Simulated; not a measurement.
# Hg2Cr2S4Y4As4, PBE: a self-consistent calculation at fixed positions

Program: an electronic-structure code (development build), plane waves with its own PAW datasets. The cell is a stack of two films. It was generated, and needn't be a real material.

## Input

Lengths are in Å, energies in eV and positions fractional. Keys for the starting density, mixing and convergence are left out.

```yaml
crystal:
  lattice:
    - [6.383032, -0.049864, 0.000833]
    - [-0.462271, -3.778131, 0.030683]
    - [0.001938, -0.118859, 14.94073]
  atoms:
    - { symbol: Hg, position: [0.84206, 0.872437, 0.140132] }
    - { symbol: Hg, position: [0.76063, 0.351405, 0.360759] }
    - { symbol: Cr, position: [0.413085, 0.678742, 0.110829] }
    - { symbol: Cr, position: [0.341569, 0.119371, 0.320091] }
    - { symbol: S, position: [0.195071, 0.061825, 0.164882] }
    - { symbol: S, position: [0.119263, 0.514251, 0.376186] }
    - { symbol: S, position: [0.653633, 0.275785, 0.052391] }
    - { symbol: S, position: [0.577477, 0.73916, 0.258562] }
    - { symbol: "Y", position: [0.807124, 0.256793, 0.525061] }
    - { symbol: "Y", position: [0.301146, 0.751833, 0.656682] }
    - { symbol: "Y", position: [0.785936, 0.277076, 0.791285] }
    - { symbol: "Y", position: [0.303198, 0.742416, 0.926654] }
    - { symbol: As, position: [0.29502, 0.263673, 0.525241] }
    - { symbol: As, position: [0.802236, 0.737126, 0.654331] }
    - { symbol: As, position: [0.316186, 0.240846, 0.79154] }
    - { symbol: As, position: [0.795113, 0.740493, 0.930174] }
kpoints:
  mp_grid: { grid: [3, 5, 2], shift: [0.5, 0.0, 0.0] }
magnetization:
  spin_polarized: false
scf:
  occupations: { method: fermi_dirac }
  lower_state_search: "off"
hamiltonian:
  pseudopotentials: { kind: paw }
  xc: pbe
basis:
  ecutwfc: 420
```

## Result

- Free energy: -72813.4884 eV per cell, -4550.8430 eV per atom (its zero depends on the PAW datasets)
- Energy extrapolated to zero smearing: -72813.2154 eV per cell
- Valence electrons: 196
- k-points at the start of the run: 16
- Spin: not polarised

Electrons near each atom are the smooth valence density's integral over a sphere (radii in Å: Hg 1.40, Cr 1.40, S 1.32, Y 1.40, As 1.40). The spheres may overlap, only waves up to 11 Å⁻¹ are summed, and the values aren't ionic charges.

| Atom | Electrons |
|---|---|
| Hg 1 | 18.82 |
| Hg 2 | 18.91 |
| Cr 3 | 13.35 |
| Cr 4 | 13.16 |
| S 5 | 5.46 |
| S 6 | 5.42 |
| S 7 | 5.34 |
| S 8 | 5.47 |
| Y 9 | 9.04 |
| Y 10 | 8.96 |
| Y 11 | 8.93 |
| Y 12 | 8.87 |
| As 13 | 14.04 |
| As 14 | 14.32 |
| As 15 | 14.29 |
| As 16 | 14.06 |

Long-wave Fourier components of the smooth valence density, as its integral over the cell times exp(-iG·r), in electrons:

| h k l | d, Å | Re | Im |
|---|---|---|---|
| 0 0 1 | 14.939 | -1.26 | -7.66 |
| 0 0 2 | 7.470 | -8.37 | -3.86 |
| 1 0 0 | 6.342 | -10.4 | 14.4 |
| 1 0 1 | 5.842 | 3.05 | 10.8 |
| 1 0 -1 | 5.833 | -11.6 | 2.67 |
| 0 0 3 | 4.980 | -0.89 | -6.79 |
| 1 0 2 | 4.840 | 5.60 | 1.12 |
| 1 0 -2 | 4.829 | 2.33 | 5.22 |
| 1 0 3 | 3.921 | -0.38 | 15.4 |
| 1 0 -3 | 3.913 | -6.33 | 11.0 |
| 0 1 0 | 3.781 | -0.01 | 0.26 |
| 0 0 4 | 3.735 | -33.7 | -11.3 |
| 0 1 1 | 3.680 | 7.05 | 32.2 |
| 0 1 -1 | 3.652 | 11.7 | 45.8 |

This state isn't known to be the ground state.
